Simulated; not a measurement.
# Sb2, PBE: a self-consistent calculation at fixed positions

Program: an electronic-structure code (development build), plane waves with its own PAW datasets. The system is an isolated atom, molecule or cluster in a periodic box.

## Input

Lengths are in Å, energies in eV and positions fractional. Keys for the starting density, mixing and convergence are left out.

```yaml
crystal:
  lattice:
    - [8.489737, 0.0, 0.0]
    - [0.0, 9.565427, 0.0]
    - [0.0, 0.0, 11.017517]
  atoms:
    - { symbol: Sb, position: [0.354348, 0.591989, 0.932851] }
    - { symbol: Sb, position: [0.518226, 0.635026, 0.648337] }
kpoints:
  mp_grid: { grid: [1, 1, 1], shift: [0.0, 0.0, 0.0] }
magnetization:
  spin_polarized: false
scf:
  occupations: { method: fermi_dirac }
  lower_state_search: "off"
hamiltonian:
  pseudopotentials: { kind: paw }
  xc: pbe
basis:
  ecutwfc: 420
```

## Result

- Free energy: -12964.1335 eV per cell, -6482.0667 eV per atom (its zero depends on the PAW datasets)
- Energy extrapolated to zero smearing: -12964.0721 eV per cell
- Valence electrons: 30
- k-points at the start of the run: 1
- Spin: not polarised

Electrons near each atom are the smooth valence density's integral over a sphere (radii in Å: Sb 1.40). The spheres may overlap, only waves up to 11 Å⁻¹ are summed, and the values aren't ionic charges.

| Atom | Electrons |
|---|---|
| Sb 1 | 12.76 |
| Sb 2 | 12.76 |

Long-wave Fourier components of the smooth valence density, as its integral over the cell times exp(-iG·r), in electrons:

| h k l | d, Å | Re | Im |
|---|---|---|---|
| 0 0 1 | 11.018 | 4.53 | 17.4 |
| 0 1 0 | 9.565 | -21.0 | 18.2 |
| 1 0 0 | 8.490 | -22.1 | -9.36 |
| 0 1 1 | 7.223 | -16.0 | -11.0 |
| 0 1 -1 | 7.223 | 6.14 | 12.5 |
| 1 0 1 | 6.725 | 3.53 | -24.2 |
| 1 0 -1 | 6.725 | -2.71 | 3.53 |
| 1 1 0 | 6.349 | 19.7 | -6.36 |
| 1 -1 0 | 6.349 | 10.6 | 21.6 |
| 0 0 2 | 5.509 | 4.45 | -2.49 |
| 1 1 1 | 5.501 | 12.9 | 20.3 |
| 1 1 -1 | 5.501 | -0.05 | -0.84 |
| 1 -1 1 | 5.501 | -16.3 | 14.1 |
| 1 -1 -1 | 5.501 | 7.23 | -1.48 |

This state isn't known to be the ground state.
